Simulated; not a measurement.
# Ag2O2Ni, a composed functional: a self-consistent calculation at fixed positions

Program: an electronic-structure code (development build), plane waves with its own PAW datasets. The cell matches entry 1528977 of the Crystallography Open Database, at 1.011 times its volume per atom.

## Input

Lengths are in Å, energies in eV and positions fractional. Keys for the starting density, mixing and convergence are left out.

```yaml
crystal:
  lattice:
    - [1.46270281, 0.84449271, 8.05961341]
    - [-1.46270281, 0.84449271, 8.05961341]
    - [0.0, -1.68898543, 8.05961341]
  atoms:
    - { symbol: Ag, position: [0.2137, 0.2137, 0.2137] }
    - { symbol: Ag, position: [0.7863, 0.7863, 0.7863] }
    - { symbol: O, position: [0.3762, 0.3762, 0.3762] }
    - { symbol: O, position: [0.6238, 0.6238, 0.6238] }
    - { symbol: Ni, position: [0.0, 0.0, 0.0] }
kpoints:
  mp_grid: { grid: [7, 7, 7], shift: [0.0, 0.0, 0.0] }
magnetization:
  spin_polarized: false
scf:
  occupations: { method: tetrahedron }
  lower_state_search: "off"
hamiltonian:
  pseudopotentials: { kind: paw }
  xc: { exchange: rpbe, correlation: lda }
basis:
  ecutwfc: 420
```

## Result

- Free energy: -22329.6249 eV per cell, -4465.9250 eV per atom (its zero depends on the PAW datasets)
- Valence electrons: 68
- k-points at the start of the run: 44
- Spin: not polarised

Electrons near each atom are the smooth valence density's integral over a sphere (radii in Å: Ag 1.40, O 0.95, Ni 1.38). The spheres may overlap, only waves up to 11 Å⁻¹ are summed, and the values aren't ionic charges.

| Atom | Electrons |
|---|---|
| Ag 1 | 18.07 |
| Ag 2 | 18.07 |
| O 3 | 5.64 |
| O 4 | 5.64 |
| Ni 5 | 18.19 |

Long-wave Fourier components of the smooth valence density, as its integral over the cell times exp(-iG·r), in electrons:

| h k l | d, Å | Re | Im |
|---|---|---|---|
| 1 1 1 | 8.060 | 2.57 | 0.00 |
| 2 2 2 | 4.030 | 8.74 | 0.00 |
| 3 3 3 | 2.687 | 27.1 | 0.00 |
| 0 0 1 | 2.520 | 11.7 | 0.00 |
| 0 1 0 | 2.520 | 11.7 | 0.00 |
| 1 0 0 | 2.520 | 11.7 | 0.00 |
| 1 1 0 | 2.480 | -7.05 | 0.00 |
| 1 0 1 | 2.480 | -7.05 | 0.00 |
| 0 1 1 | 2.480 | -7.05 | 0.00 |
| 1 1 2 | 2.337 | 16.9 | 0.00 |
| 2 1 1 | 2.337 | 16.9 | 0.00 |
| 1 2 1 | 2.337 | 16.9 | 0.00 |
| 2 2 1 | 2.244 | 34.3 | 0.00 |
| 2 1 2 | 2.244 | 34.3 | 0.00 |

This state isn't known to be the ground state.
